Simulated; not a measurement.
# Li4Au4P4, a composed functional: a self-consistent calculation at fixed positions

Program: an electronic-structure code (development build), plane waves with its own PAW datasets. The cell is a known structure type with other elements put in, at an estimated volume. It was generated, and needn't be a real material.

## Input

Lengths are in Å, energies in eV and positions fractional. Keys for the starting density, mixing and convergence are left out.

```yaml
crystal:
  lattice:
    - [-4.326939, 4.34798, 0.0]
    - [4.326939, 0.0, 5.432769]
    - [4.326939, 4.34798, 0.0]
  atoms:
    - { symbol: Li, position: [0.478, 0.956, 0.772] }
    - { symbol: Li, position: [0.772, 0.544, 0.478] }
    - { symbol: Li, position: [0.522, 0.044, 0.228] }
    - { symbol: Li, position: [0.228, 0.456, 0.522] }
    - { symbol: Au, position: [0.0, 0.0, 0.0] }
    - { symbol: Au, position: [0.0, 0.0, 0.5] }
    - { symbol: Au, position: [0.5, 0.5, 0.0] }
    - { symbol: Au, position: [0.0, 0.5, 0.0] }
    - { symbol: P, position: [0.4122, 0.25, 0.4122] }
    - { symbol: P, position: [0.8378, 0.25, 0.8378] }
    - { symbol: P, position: [0.5878, 0.75, 0.5878] }
    - { symbol: P, position: [0.1622, 0.75, 0.1622] }
kpoints:
  mp_grid: { grid: [4, 4, 4], shift: [0.5, 0.5, 0.5] }
magnetization:
  spin_polarized: false
scf:
  occupations: { method: fermi_dirac }
  lower_state_search: "off"
hamiltonian:
  pseudopotentials: { kind: paw }
  xc: { exchange: { rpbe: 0.34, pbe: 0.66 }, correlation: pbe }
basis:
  ecutwfc: 420
```

## Result

- Free energy: -56464.6503 eV per cell, -4705.3875 eV per atom (its zero depends on the PAW datasets)
- Energy extrapolated to zero smearing: -56464.5087 eV per cell
- Valence electrons: 108
- k-points at the start of the run: 15
- Spin: not polarised

Electrons near each atom are the smooth valence density's integral over a sphere (radii in Å: Li 1.40, Au 1.40, P 1.39). The spheres may overlap, only waves up to 11 Å⁻¹ are summed, and the values aren't ionic charges.

| Atom | Electrons |
|---|---|
| Li 1 | 2.99 |
| Li 2 | 2.99 |
| Li 3 | 2.99 |
| Li 4 | 2.99 |
| Au 5 | 18.07 |
| Au 6 | 18.07 |
| Au 7 | 18.07 |
| Au 8 | 18.07 |
| P 9 | 4.96 |
| P 10 | 4.96 |
| P 11 | 4.96 |
| P 12 | 4.96 |

Long-wave Fourier components of the smooth valence density, as its integral over the cell times exp(-iG·r), in electrons:

| h k l | d, Å | Re | Im |
|---|---|---|---|
| 0 0 1 | 5.342 | 25.6 | 0.00 |
| 0 1 1 | 5.342 | -25.6 | 0.00 |
| 1 0 0 | 5.342 | 25.6 | 0.00 |
| 1 -1 0 | 5.342 | 25.6 | 0.00 |
| 1 1 1 | 3.395 | 10.1 | 0.00 |
| 1 -1 1 | 3.395 | -10.1 | 0.00 |
| 1 0 -1 | 3.385 | 6.89 | 0.00 |
| 1 -2 -1 | 3.385 | -6.89 | 0.00 |
| 0 1 -1 | 3.119 | -20.5 | 0.00 |
| 0 2 1 | 3.119 | 20.5 | 0.00 |
| 1 1 0 | 3.119 | 20.5 | 0.00 |
| 1 -2 0 | 3.119 | 20.5 | 0.00 |
| 0 1 2 | 3.067 | -0.93 | 0.00 |
| 2 -1 0 | 3.067 | 0.93 | 0.00 |

This state isn't known to be the ground state.
